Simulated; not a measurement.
# O2CrH4Cl2, r2SCAN: a self-consistent calculation at fixed positions

Program: an electronic-structure code (development build), plane waves with its own PAW datasets. The cell is a known structure type with other elements put in, at an estimated volume. It was generated, and needn't be a real material.

## Input

Lengths are in Å, energies in eV and positions fractional. Keys for the starting density, mixing and convergence are left out.

```yaml
crystal:
  lattice:
    - [3.60663444, 4.17872132, 0.0]
    - [3.60663444, -4.17872132, 0.0]
    - [0.5108584, 0.0, -3.54513796]
  atoms:
    - { symbol: O, position: [0.2419, 0.7581, 0.0] }
    - { symbol: O, position: [0.7581, 0.2419, 0.0] }
    - { symbol: Cr, position: [0.0, 0.0, 0.0] }
    - { symbol: H, position: [0.3866, 0.7704, 0.8558] }
    - { symbol: H, position: [0.2296, 0.6134, 0.1442] }
    - { symbol: H, position: [0.6134, 0.2296, 0.1442] }
    - { symbol: H, position: [0.7704, 0.3866, 0.8558] }
    - { symbol: Cl, position: [0.2381, 0.2381, 0.4396] }
    - { symbol: Cl, position: [0.7619, 0.7619, 0.5604] }
kpoints:
  mp_grid: { grid: [4, 4, 5], shift: [0.5, 0.5, 0.0] }
magnetization:
  spin_polarized: false
scf:
  occupations: { method: fermi_dirac, width: 0.0171 }
  lower_state_search: "off"
hamiltonian:
  pseudopotentials: { kind: paw }
  xc: r2scan
basis:
  ecutwfc: 500
```

## Result

- Free energy: -6752.7658 eV per cell, -750.3073 eV per atom (its zero depends on the PAW datasets)
- Energy extrapolated to zero smearing: -6752.7571 eV per cell
- Valence electrons: 44
- k-points at the start of the run: 26
- Spin: not polarised

Electrons near each atom are the smooth valence density's integral over a sphere (radii in Å: O 0.95, Cr 1.40, H 0.66, Cl 1.28). The spheres may overlap, only waves up to 11 Å⁻¹ are summed, and the values aren't ionic charges.

| Atom | Electrons |
|---|---|
| O 1 | 6.18 |
| O 2 | 6.18 |
| Cr 3 | 13.34 |
| H 4 | 1.24 |
| H 5 | 1.24 |
| H 6 | 1.24 |
| H 7 | 1.24 |
| Cl 8 | 6.28 |
| Cl 9 | 6.28 |

Long-wave Fourier components of the smooth valence density, as the integral over the cell of the density times exp(-iG·r), in electrons:

| h k l | d, Å | Re | Im |
|---|---|---|---|
| 1 0 0 | 5.428 | 12.5 | 0.00 |
| 0 1 0 | 5.428 | 12.5 | 0.00 |
| 1 -1 0 | 4.179 | 8.54 | 0.00 |
| 1 1 0 | 3.570 | 12.9 | 0.00 |
| 0 0 1 | 3.545 | 13.5 | 0.00 |
| 0 1 1 | 3.128 | 6.14 | 0.00 |
| 1 0 1 | 3.128 | 6.14 | 0.00 |
| 0 1 -1 | 2.831 | 11.2 | 0.00 |
| 1 0 -1 | 2.831 | 11.2 | 0.00 |
| 1 1 1 | 2.717 | 24.1 | 0.00 |
| 2 0 0 | 2.714 | -6.42 | 0.00 |
| 0 2 0 | 2.714 | -6.42 | 0.00 |
| 1 -1 1 | 2.703 | -6.07 | 0.00 |
| 1 -1 -1 | 2.703 | -6.07 | 0.00 |

This state isn't known to be the ground state. Spin polarisation was switched off, and a magnetic state may lie much lower.
